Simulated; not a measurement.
# Cl6Zr2, r2SCAN: a self-consistent calculation at fixed positions

Program: an electronic-structure code (development build), plane waves with its own PAW datasets. The cell is a known structure type with other elements put in, then strained and with its atoms displaced. It was generated, and needn't be a real material.

## Input

Lengths are in Å, energies in eV and positions fractional. Keys for the starting density, mixing and convergence are left out.

```yaml
crystal:
  lattice:
    - [3.528775, 6.754737, -0.075447]
    - [-3.59308, 6.791864, -0.163357]
    - [0.048991, -0.076836, 4.035221]
  atoms:
    - { symbol: Cl, position: [0.303928, 0.122452, 0.254054] }
    - { symbol: Cl, position: [0.935532, 0.390995, 0.694218] }
    - { symbol: Cl, position: [0.63146, 0.302738, 0.29435] }
    - { symbol: Cl, position: [0.737696, 0.864442, 0.783058] }
    - { symbol: Cl, position: [0.040077, 0.653571, 0.234472] }
    - { symbol: Cl, position: [0.456258, 0.66222, 0.795182] }
    - { symbol: Zr, position: [0.666808, 0.663109, 0.225376] }
    - { symbol: Zr, position: [0.323145, 0.334255, 0.688844] }
kpoints:
  mp_grid: { grid: [3, 3, 5], shift: [0.5, 0.0, 0.0] }
magnetization:
  spin_polarized: false
scf:
  occupations: { method: gaussian, width: 0.0312 }
  lower_state_search: "off"
hamiltonian:
  pseudopotentials: { kind: paw }
  xc: r2scan
basis:
  ecutwfc: 500
```

## Result

- Free energy: -14903.1894 eV per cell, -1862.8987 eV per atom (its zero depends on the PAW datasets)
- Energy extrapolated to zero smearing: -14903.1874 eV per cell
- Valence electrons: 66
- k-points at the start of the run: 23
- Spin: not polarised

Electrons near each atom are the smooth valence density's integral over a sphere (radii in Å: Cl 1.28, Zr 1.40). The spheres may overlap, only waves up to 11 Å⁻¹ are summed, and the values aren't ionic charges.

| Atom | Electrons |
|---|---|
| Cl 1 | 6.31 |
| Cl 2 | 6.28 |
| Cl 3 | 6.21 |
| Cl 4 | 6.27 |
| Cl 5 | 6.24 |
| Cl 6 | 6.34 |
| Zr 7 | 9.80 |
| Zr 8 | 9.75 |

Long-wave Fourier components of the smooth valence density, as the integral over the cell of the density times exp(-iG·r), in electrons:

| h k l | d, Å | Re | Im |
|---|---|---|---|
| 1 1 0 | 6.770 | -15.5 | -0.79 |
| 0 1 0 | 6.326 | -14.8 | 0.79 |
| 1 0 0 | 6.278 | -10.0 | 3.72 |
| 0 0 1 | 4.032 | -2.00 | -0.83 |
| 1 2 0 | 3.828 | 3.47 | 1.76 |
| 2 1 0 | 3.796 | 2.56 | 5.65 |
| 1 -1 0 | 3.560 | 10.3 | -1.79 |
| 1 1 -1 | 3.521 | 4.21 | -1.25 |
| 0 1 -1 | 3.461 | -1.78 | 8.63 |
| 1 1 1 | 3.410 | -2.77 | -3.07 |
| 1 0 1 | 3.400 | 3.96 | 2.43 |
| 1 0 -1 | 3.386 | -5.39 | 2.26 |
| 2 2 0 | 3.385 | -4.66 | -1.52 |
| 0 1 1 | 3.342 | 5.38 | 5.66 |

This state isn't known to be the ground state.
